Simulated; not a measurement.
# Sc2, r2SCAN: a self-consistent calculation at fixed positions

Program: an electronic-structure code (development build), plane waves with its own PAW datasets. The cell is a known structure type with other elements put in, at an estimated volume. It was generated, and needn't be a real material.

## Input

Lengths are in Å, energies in eV and positions fractional. Keys for the starting density, mixing and convergence are left out.

```yaml
crystal:
  lattice:
    - [1.80604, 3.128151, 0.0]
    - [-1.80604, 3.128151, 0.0]
    - [0.0, 0.0, 5.945096]
  atoms:
    - { symbol: Sc, position: [0.3333, 0.3334, 0.25] }
    - { symbol: Sc, position: [0.6666, 0.6667, 0.75] }
kpoints:
  mp_grid: { grid: [6, 6, 3], shift: [0.0, 0.0, 0.5] }
magnetization:
  spin_polarized: false
scf:
  occupations: { method: cold, width: 0.2498 }
  lower_state_search: "off"
hamiltonian:
  pseudopotentials: { kind: paw }
  xc: r2scan
basis:
  ecutwfc: 500
```

## Result

- Free energy: -4280.4497 eV per cell, -2140.2249 eV per atom (its zero depends on the PAW datasets)
- Energy extrapolated to zero smearing: -4280.4417 eV per cell
- Valence electrons: 22
- k-points at the start of the run: 26
- Spin: not polarised

Electrons near each atom are the smooth valence density's integral over a sphere (radii in Å: Sc 1.40). The spheres may overlap, only waves up to 11 Å⁻¹ are summed, and the values aren't ionic charges.

| Atom | Electrons |
|---|---|
| Sc 1 | 9.18 |
| Sc 2 | 9.18 |

Long-wave Fourier components of the smooth valence density, as its integral over the cell times exp(-iG·r), in electrons:

| h k l | d, Å | Re | Im |
|---|---|---|---|
| 1 0 0 | 3.128 | -6.38 | 0.00 |
| 0 1 0 | 3.128 | -6.38 | 0.00 |
| 1 1 0 | 3.128 | -6.38 | 0.00 |
| 0 0 2 | 2.973 | -12.2 | 0.00 |
| 1 0 1 | 2.768 | -9.97 | 0.00 |
| 1 0 -1 | 2.768 | 9.97 | 0.00 |
| 0 1 1 | 2.768 | -9.97 | 0.00 |
| 0 1 -1 | 2.768 | 9.97 | 0.00 |
| 1 1 1 | 2.768 | 9.97 | 0.00 |
| 1 1 -1 | 2.768 | -9.97 | 0.00 |
| 1 0 2 | 2.155 | 4.60 | 0.00 |
| 1 0 -2 | 2.155 | 4.60 | 0.00 |
| 0 1 2 | 2.155 | 4.60 | 0.00 |
| 0 1 -2 | 2.155 | 4.60 | 0.00 |

This state isn't known to be the ground state.
